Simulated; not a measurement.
# Sc4F12Pd, RPBE: a self-consistent calculation at fixed positions

Program: an electronic-structure code (development build), plane waves with its own PAW datasets. The cell is a crystal's, with a point defect. It was generated, and needn't be a real material.

## Input

Lengths are in Å, energies in eV and positions fractional. Keys for the starting density, mixing and convergence are left out.

```yaml
crystal:
  lattice:
    - [8.412368, 4.821349, -0.051042]
    - [-2.796716, 4.808519, 0.027801]
    - [-0.03853, -3.199565, 4.923206]
  atoms:
    - { symbol: Sc, position: [0.990505, 0.97619, 0.977164] }
    - { symbol: Sc, position: [0.527316, 0.505511, 0.000511] }
    - { symbol: Sc, position: [0.229055, 0.716017, 0.412459] }
    - { symbol: Sc, position: [0.768743, 0.257028, 0.518094] }
    - { symbol: F, position: [0.422157, 0.636345, 0.699212] }
    - { symbol: F, position: [0.934148, 0.128309, 0.701225] }
    - { symbol: F, position: [0.321077, 0.192254, 0.744452] }
    - { symbol: F, position: [0.832545, 0.617684, 0.747689] }
    - { symbol: F, position: [0.131273, 0.742367, 0.728952] }
    - { symbol: F, position: [0.611047, 0.233985, 0.758089] }
    - { symbol: F, position: [0.066463, 0.862072, 0.297858] }
    - { symbol: F, position: [0.52571, 0.334449, 0.282696] }
    - { symbol: F, position: [0.197973, 0.339553, 0.284205] }
    - { symbol: F, position: [0.67829, 0.835806, 0.199109] }
    - { symbol: F, position: [0.354306, 0.792809, 0.220651] }
    - { symbol: F, position: [0.902052, 0.247263, 0.308247] }
    - { symbol: Pd, position: [0.13458, 0.410506, 0.817084] }
kpoints:
  mp_grid: { grid: [2, 4, 4], shift: [0.5, 0.0, 0.0] }
magnetization:
  spin_polarized: false
scf:
  occupations: { method: fermi_dirac }
  lower_state_search: "off"
hamiltonian:
  pseudopotentials: { kind: paw }
  xc: rpbe
basis:
  ecutwfc: 420
```

## Result

- Free energy: -25288.0458 eV per cell, -1487.5321 eV per atom (its zero depends on the PAW datasets)
- Energy extrapolated to zero smearing: -25288.0176 eV per cell
- Valence electrons: 146
- k-points at the start of the run: 16
- Spin: not polarised

Electrons near each atom are the smooth valence density's integral over a sphere (radii in Å: Sc 1.40, F 0.96, Pd 1.40). The spheres may overlap, only waves up to 11 Å⁻¹ are summed, and the values aren't ionic charges.

| Atom | Electrons |
|---|---|
| Sc 1 | 9.42 |
| Sc 2 | 9.68 |
| Sc 3 | 10.13 |
| Sc 4 | 10.07 |
| F 5 | 6.68 |
| F 6 | 6.76 |
| F 7 | 6.70 |
| F 8 | 6.80 |
| F 9 | 6.71 |
| F 10 | 6.73 |
| F 11 | 6.77 |
| F 12 | 6.64 |
| F 13 | 6.74 |
| F 14 | 6.74 |
| F 15 | 6.69 |
| F 16 | 6.72 |
| Pd 17 | 17.16 |

Long-wave Fourier components of the smooth valence density, as its integral over the cell times exp(-iG·r), in electrons:

| h k l | d, Å | Re | Im |
|---|---|---|---|
| 1 0 0 | 9.184 | 13.9 | -15.6 |
| 1 0 -1 | 5.072 | -5.64 | -11.5 |
| 0 0 1 | 4.928 | -1.18 | 12.2 |
| 0 1 0 | 4.865 | -14.3 | -8.89 |
| 0 1 -1 | 4.824 | -15.0 | 18.3 |
| 1 -1 0 | 4.617 | -0.52 | 12.7 |
| 2 0 0 | 4.592 | 1.44 | -12.2 |
| 1 1 -1 | 4.571 | -5.67 | 13.5 |
| 2 0 -1 | 4.074 | 20.8 | -12.1 |
| 1 1 0 | 4.039 | 27.7 | 8.44 |
| 1 -1 1 | 4.023 | 26.9 | 1.81 |
| 1 0 1 | 3.858 | -0.30 | 7.90 |
| 2 -1 0 | 3.645 | 5.37 | 14.0 |
| 2 1 -1 | 3.616 | 5.95 | 12.3 |

This state isn't known to be the ground state.
